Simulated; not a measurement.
# I6Tl2Pb2, PBE: a self-consistent calculation at fixed positions

Program: an electronic-structure code (development build), plane waves with its own PAW datasets. The cell is strained, with displaced atoms. It was generated, and needn't be a real material.

## Input

Lengths are in Å, energies in eV and positions fractional. Keys for the starting density, mixing and convergence are left out.

```yaml
crystal:
  lattice:
    - [4.514998, 0.016796, -0.016557]
    - [2.230471, -7.333715, -0.042495]
    - [0.042446, -0.054513, -11.55472]
  atoms:
    - { symbol: I, position: [0.918709, 0.123708, 0.744102] }
    - { symbol: I, position: [0.078261, 0.877148, 0.226095] }
    - { symbol: Tl, position: [0.24423, 0.480433, 0.740436] }
    - { symbol: Tl, position: [0.777735, 0.499714, 0.267031] }
    - { symbol: I, position: [0.687832, 0.659194, 0.964312] }
    - { symbol: I, position: [0.403359, 0.25689, 0.448113] }
    - { symbol: I, position: [0.386847, 0.215841, 0.061344] }
    - { symbol: I, position: [0.688331, 0.719741, 0.538324] }
    - { symbol: Pb, position: [0.978228, 0.980973, 0.998101] }
    - { symbol: Pb, position: [0.950121, 0.017945, 0.523635] }
kpoints:
  mp_grid: { grid: [4, 3, 2], shift: [0.0, 0.0, 0.0] }
magnetization:
  spin_polarized: false
scf:
  occupations: { method: fermi_dirac }
  lower_state_search: "off"
hamiltonian:
  pseudopotentials: { kind: paw }
  xc: pbe
basis:
  ecutwfc: 420
```

## Result

- Free energy: -91782.8689 eV per cell, -9178.2869 eV per atom (its zero depends on the PAW datasets)
- Energy extrapolated to zero smearing: -91782.8688 eV per cell
- Valence electrons: 156
- k-points at the start of the run: 14
- Spin: not polarised

Electrons near each atom are the smooth valence density's integral over a sphere (radii in Å: I 1.40, Tl 1.40, Pb 1.40). The spheres may overlap, only waves up to 11 Å⁻¹ are summed, and the values aren't ionic charges.

| Atom | Electrons |
|---|---|
| I 1 | 15.19 |
| I 2 | 15.15 |
| Tl 3 | 11.12 |
| Tl 4 | 11.12 |
| I 5 | 15.09 |
| I 6 | 15.16 |
| I 7 | 15.15 |
| I 8 | 15.12 |
| Pb 9 | 12.03 |
| Pb 10 | 12.10 |

Long-wave Fourier components of the smooth valence density, as the integral over the cell of the density times exp(-iG·r), in electrons:

| h k l | d, Å | Re | Im |
|---|---|---|---|
| 0 0 1 | 11.554 | -0.29 | -1.54 |
| 0 1 0 | 7.342 | 15.1 | -3.63 |
| 0 1 1 | 6.223 | 7.21 | 1.82 |
| 0 1 -1 | 6.170 | -4.13 | 4.93 |
| 0 0 2 | 5.777 | 21.0 | -9.16 |
| 0 1 2 | 4.561 | 14.5 | -7.85 |
| 0 1 -2 | 4.519 | 11.0 | 14.8 |
| 1 0 0 | 4.324 | 13.6 | 12.6 |
| 1 1 0 | 4.306 | 5.57 | 5.70 |
| 1 0 1 | 4.056 | -3.17 | 1.03 |
| 1 1 1 | 4.048 | 0.94 | -1.25 |
| 1 0 -1 | 4.044 | 7.95 | -8.77 |
| 1 1 -1 | 4.022 | 2.67 | -8.34 |
| 0 0 3 | 3.851 | -0.33 | -2.63 |

This state isn't known to be the ground state.
